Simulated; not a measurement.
# I4As3K, a composed functional: a self-consistent calculation at fixed positions

Program: an electronic-structure code (development build), plane waves with its own PAW datasets. The cell is a known structure type with other elements put in, at an estimated volume, with no exact symmetry. It was generated, and needn't be a real material.

## Input

Lengths are in Å, energies in eV and positions fractional. Keys for the starting density, mixing and convergence are left out.

```yaml
crystal:
  lattice:
    - [2.47109439, 4.14491933, -0.05996825]
    - [-2.50607237, 4.16511394, -0.07253546]
    - [0.04530401, -2.97480569, 13.52516419]
  atoms:
    - { symbol: I, position: [0.130899, 0.086251, 0.27156] }
    - { symbol: I, position: [0.88707, 0.953517, 0.733568] }
    - { symbol: I, position: [0.311754, 0.352612, 0.93904] }
    - { symbol: I, position: [0.697529, 0.738694, 0.119932] }
    - { symbol: As, position: [0.330414, 0.189732, 0.698798] }
    - { symbol: As, position: [0.850877, 0.74461, 0.331703] }
    - { symbol: As, position: [0.055513, 0.967525, 0.000724] }
    - { symbol: K, position: [0.534922, 0.47209, 0.483489] }
kpoints:
  mp_grid: { grid: [4, 4, 2], shift: [0.5, 0.5, 0.5] }
magnetization:
  spin_polarized: false
scf:
  occupations: { method: fermi_dirac }
  lower_state_search: "off"
hamiltonian:
  pseudopotentials: { kind: paw }
  xc: { exchange: slater, correlation: lda }
basis:
  ecutwfc: 420
```

## Result

- Free energy: -45237.7318 eV per cell, -5654.7165 eV per atom (its zero depends on the PAW datasets)
- Energy extrapolated to zero smearing: -45237.6285 eV per cell
- Valence electrons: 122
- k-points at the start of the run: 16
- Spin: not polarised

Electrons near each atom are the smooth valence density's integral over a sphere (radii in Å: I 1.40, As 1.40, K 1.40). The spheres may overlap, only waves up to 11 Å⁻¹ are summed, and the values aren't ionic charges.

| Atom | Electrons |
|---|---|
| I 1 | 15.02 |
| I 2 | 15.14 |
| I 3 | 15.05 |
| I 4 | 15.04 |
| As 5 | 13.97 |
| As 6 | 13.79 |
| As 7 | 13.67 |
| K 8 | 7.80 |

Long-wave Fourier components of the smooth valence density, as its integral over the cell times exp(-iG·r), in electrons:

| h k l | d, Å | Re | Im |
|---|---|---|---|
| 0 0 1 | 13.476 | 17.6 | -4.89 |
| 0 0 2 | 6.738 | -14.3 | 1.27 |
| 0 0 3 | 4.492 | 34.4 | -7.43 |
| 0 1 0 | 4.252 | 24.0 | 1.75 |
| 1 0 0 | 4.226 | 15.6 | -4.38 |
| 0 1 -1 | 4.209 | -17.0 | -2.76 |
| 1 0 -1 | 4.173 | -7.59 | 0.53 |
| 1 1 -1 | 4.145 | 24.3 | -4.52 |
| 1 1 0 | 4.044 | -12.2 | 10.3 |
| 0 1 1 | 3.917 | 28.5 | 5.48 |
| 1 0 1 | 3.905 | 19.2 | -16.9 |
| 1 1 -2 | 3.884 | 28.7 | -3.89 |
| 0 1 -2 | 3.818 | -29.2 | 8.36 |
| 1 0 -2 | 3.783 | -23.0 | -14.7 |

This state isn't known to be the ground state.
